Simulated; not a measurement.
# Dy2Sb4Ag2, revPBE +U: a self-consistent calculation at fixed positions

Program: an electronic-structure code (development build), plane waves with its own PAW datasets. The cell is strained, with displaced atoms. It was generated, and needn't be a real material.

## Input

Lengths are in Å, energies in eV and positions fractional. Keys for the starting density, mixing and convergence are left out.

```yaml
crystal:
  lattice:
    - [4.214722, -0.0198, 0.135963]
    - [-0.0198, 4.305119, -0.071755]
    - [0.33323, -0.175864, 10.016201]
  atoms:
    - { symbol: Dy, position: [0.245348, 0.260811, 0.275553] }
    - { symbol: Dy, position: [0.752124, 0.744532, 0.734013] }
    - { symbol: Sb, position: [0.269491, 0.236493, 0.81291] }
    - { symbol: Sb, position: [0.77919, 0.757045, 0.173397] }
    - { symbol: Ag, position: [0.766026, 0.24173, 0.000928] }
    - { symbol: Ag, position: [0.273366, 0.747873, 0.001886] }
    - { symbol: Sb, position: [0.771116, 0.242213, 0.500545] }
    - { symbol: Sb, position: [0.241359, 0.739131, 0.495381] }
kpoints:
  mp_grid: { grid: [4, 4, 2], shift: [0.5, 0.0, 0.5] }
magnetization:
  spin_polarized: false
scf:
  occupations: { method: fermi_dirac, width: 0.0422 }
hamiltonian:
  pseudopotentials: { kind: paw }
  xc: revpbe
  hubbard:
    projectors: all-electron-ortho-atomic
    sites: [{ species: Dy, l: f, u: 4.1, j: 0.58 }]
basis:
  ecutwfc: 420
```

## Result

- Free energy: -62374.8260 eV per cell, -7796.8533 eV per atom (its zero depends on the PAW datasets)
- Energy extrapolated to zero smearing: -62374.8049 eV per cell
- Valence electrons: 138
- k-points at the start of the run: 16
- Spin: not polarised

Electrons near each atom are the smooth valence density's integral over a sphere (radii in Å: Dy 1.40, Sb 1.40, Ag 1.40). The spheres may overlap, only waves up to 11 Å⁻¹ are summed, and the values aren't ionic charges.

| Atom | Electrons |
|---|---|
| Dy 1 | 17.99 |
| Dy 2 | 17.97 |
| Sb 3 | 13.26 |
| Sb 4 | 13.30 |
| Ag 5 | 18.19 |
| Ag 6 | 18.21 |
| Sb 7 | 13.22 |
| Sb 8 | 13.24 |

Eigenvalues of the Hubbard occupation matrices (for one spin):

- Dy 1 4f: 0.01 0.01 0.81 0.99 0.99 1.00 1.00
- Dy 2 4f: 0.01 0.02 0.81 0.99 1.00 1.00 1.00

Long-wave Fourier components of the smooth valence density, as its integral over the cell times exp(-iG·r), in electrons:

| h k l | d, Å | Re | Im |
|---|---|---|---|
| 0 0 1 | 9.996 | 15.2 | -0.02 |
| 0 0 2 | 4.998 | 9.24 | 0.64 |
| 0 1 0 | 4.303 | 0.24 | 0.09 |
| 1 0 0 | 4.208 | 2.73 | -0.12 |
| 0 1 -1 | 4.002 | 11.2 | 0.83 |
| 1 0 1 | 3.972 | -13.1 | -1.36 |
| 0 1 1 | 3.905 | -7.96 | 2.69 |
| 1 0 -1 | 3.791 | 8.18 | 4.95 |
| 0 0 3 | 3.332 | -0.16 | -4.83 |
| 1 0 2 | 3.328 | 22.5 | -1.22 |
| 0 1 -2 | 3.317 | -20.4 | 0.79 |
| 0 1 2 | 3.208 | 21.6 | 0.72 |
| 1 0 -2 | 3.120 | -20.6 | 2.90 |
| 1 -1 0 | 3.020 | 0.06 | 3.27 |

This state isn't known to be the ground state.
